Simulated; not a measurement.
# P2N2F8, r2SCAN: a self-consistent calculation at fixed positions

Program: an electronic-structure code (development build), plane waves with its own PAW datasets. The cell is a known structure type with other elements put in, then strained and with its atoms displaced. It was generated, and needn't be a real material.

## Input

Lengths are in Å, energies in eV and positions fractional. Keys for the starting density, mixing and convergence are left out.

```yaml
crystal:
  lattice:
    - [5.577835, 0.004534, -0.000758]
    - [0.004534, 5.350685, -0.029983]
    - [-0.000619, -0.024485, 4.603677]
  atoms:
    - { symbol: P, position: [0.488493, 0.485209, 0.285054] }
    - { symbol: P, position: [0.502945, 0.514344, 0.746205] }
    - { symbol: "N", position: [0.000304, 0.979423, 0.258907] }
    - { symbol: "N", position: [0.997938, 0.016793, 0.765193] }
    - { symbol: F, position: [0.15239, 0.649863, 0.964554] }
    - { symbol: F, position: [0.346593, 0.156636, 0.996317] }
    - { symbol: F, position: [0.828031, 0.350399, 0.994549] }
    - { symbol: F, position: [0.676738, 0.851448, 0.012579] }
    - { symbol: F, position: [0.168638, 0.319848, 0.516897] }
    - { symbol: F, position: [0.324329, 0.836747, 0.5168] }
    - { symbol: F, position: [0.812413, 0.662431, 0.524085] }
    - { symbol: F, position: [0.686777, 0.189552, 0.483764] }
kpoints:
  mp_grid: { grid: [3, 4, 4], shift: [0.5, 0.5, 0.0] }
magnetization:
  spin_polarized: false
scf:
  occupations: { method: fermi_dirac }
  lower_state_search: "off"
hamiltonian:
  pseudopotentials: { kind: paw }
  xc: r2scan
basis:
  ecutwfc: 500
```

## Result

- Free energy: -8737.6231 eV per cell, -728.1353 eV per atom (its zero depends on the PAW datasets)
- Energy extrapolated to zero smearing: -8737.5073 eV per cell
- Valence electrons: 76
- k-points at the start of the run: 24
- Spin: not polarised

Electrons near each atom are the smooth valence density's integral over a sphere (radii in Å: P 1.39, N 1.02, F 0.96). The spheres may overlap, only waves up to 11 Å⁻¹ are summed, and the values aren't ionic charges.

| Atom | Electrons |
|---|---|
| P 1 | 4.06 |
| P 2 | 4.08 |
| N 3 | 3.84 |
| N 4 | 3.83 |
| F 5 | 6.52 |
| F 6 | 6.54 |
| F 7 | 6.53 |
| F 8 | 6.51 |
| F 9 | 6.54 |
| F 10 | 6.55 |
| F 11 | 6.57 |
| F 12 | 6.57 |

Long-wave Fourier components of the smooth valence density, as its integral over the cell times exp(-iG·r), in electrons:

| h k l | d, Å | Re | Im |
|---|---|---|---|
| 1 0 0 | 5.578 | 2.16 | 1.30 |
| 0 1 0 | 5.350 | 1.18 | -0.92 |
| 0 0 1 | 4.604 | -0.52 | 2.94 |
| 1 1 0 | 3.864 | -0.30 | -0.56 |
| 1 -1 0 | 3.858 | -0.45 | -1.48 |
| 1 0 -1 | 3.551 | -1.41 | -1.01 |
| 1 0 1 | 3.550 | 2.59 | 1.94 |
| 0 1 -1 | 3.509 | 2.09 | 2.17 |
| 0 1 1 | 3.471 | -0.35 | -1.36 |
| 1 1 -1 | 2.972 | -4.04 | 3.72 |
| 1 -1 1 | 2.968 | -2.04 | -1.10 |
| 1 1 1 | 2.948 | -1.82 | 2.38 |
| 1 -1 -1 | 2.946 | -1.84 | 0.31 |
| 2 0 0 | 2.789 | -14.5 | 0.09 |

This state isn't known to be the ground state.
